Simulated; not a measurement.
# Er2Ag4LuB2Co3, revPBE: a self-consistent calculation at fixed positions

Program: an electronic-structure code (development build), plane waves with its own PAW datasets. The cell is a stack of two films. It was generated, and needn't be a real material.

## Input

Lengths are in Å, energies in eV and positions fractional. Keys for the starting density, mixing and convergence are left out.

```yaml
crystal:
  lattice:
    - [4.319819, 0.108923, -0.009709]
    - [0.084631, 3.264257, -0.039799]
    - [-0.031094, -0.164038, 13.820165]
  atoms:
    - { symbol: Er, position: [0.765542, 0.355932, 0.042453] }
    - { symbol: Er, position: [0.320565, 0.811512, 0.362216] }
    - { symbol: Ag, position: [0.351059, 0.791669, 0.157144] }
    - { symbol: Ag, position: [0.832554, 0.324013, 0.451226] }
    - { symbol: Ag, position: [0.789926, 0.409212, 0.250882] }
    - { symbol: Ag, position: [0.300263, 0.82974, 0.567041] }
    - { symbol: Lu, position: [0.88774, 0.407861, 0.783529] }
    - { symbol: B, position: [0.372488, 0.480285, 0.871205] }
    - { symbol: B, position: [0.422578, 0.41151, 0.663157] }
    - { symbol: Co, position: [0.583853, 0.917485, 0.917983] }
    - { symbol: Co, position: [0.09695, 0.918494, 0.93797] }
    - { symbol: Co, position: [0.398038, 0.891692, 0.768844] }
kpoints:
  mp_grid: { grid: [4, 6, 2], shift: [0.0, 0.5, 0.0] }
magnetization:
  spin_polarized: false
scf:
  occupations: { method: fermi_dirac }
  lower_state_search: "off"
hamiltonian:
  pseudopotentials: { kind: paw }
  xc: revpbe
basis:
  ecutwfc: 420
```

## Result

- Free energy: -85014.2617 eV per cell, -7084.5218 eV per atom (its zero depends on the PAW datasets)
- Energy extrapolated to zero smearing: -85013.6380 eV per cell
- Valence electrons: 202
- k-points at the start of the run: 24
- Spin: not polarised

Electrons near each atom are the smooth valence density's integral over a sphere (radii in Å: Er 1.40, Ag 1.40, Lu 1.40, B 1.15, Co 1.39). The spheres may overlap, only waves up to 11 Å⁻¹ are summed, and the values aren't ionic charges.

| Atom | Electrons |
|---|---|
| Er 1 | 20.41 |
| Er 2 | 20.15 |
| Ag 3 | 18.16 |
| Ag 4 | 18.10 |
| Ag 5 | 18.20 |
| Ag 6 | 18.24 |
| Lu 7 | 23.21 |
| B 8 | 3.29 |
| B 9 | 2.76 |
| Co 10 | 17.91 |
| Co 11 | 17.33 |
| Co 12 | 17.37 |

Long-wave Fourier components of the smooth valence density, as its integral over the cell times exp(-iG·r), in electrons:

| h k l | d, Å | Re | Im |
|---|---|---|---|
| 0 0 1 | 13.817 | 19.9 | 5.58 |
| 0 0 2 | 6.909 | -2.59 | 29.1 |
| 0 0 3 | 4.606 | -12.5 | -7.37 |
| 1 0 0 | 4.316 | -8.33 | 4.08 |
| 1 0 -1 | 4.123 | -3.79 | 16.2 |
| 1 0 1 | 4.115 | 4.67 | 24.3 |
| 1 0 -2 | 3.666 | 13.7 | -5.51 |
| 1 0 2 | 3.654 | -2.88 | 12.1 |
| 0 0 4 | 3.454 | 15.5 | -3.29 |
| 0 1 0 | 3.260 | 4.02 | 18.1 |
| 0 1 -1 | 3.190 | 7.80 | -15.9 |
| 0 1 1 | 3.156 | 6.39 | 11.8 |
| 1 0 -3 | 3.155 | -13.5 | 5.02 |
| 1 0 3 | 3.143 | 12.5 | -5.75 |

This state isn't known to be the ground state.
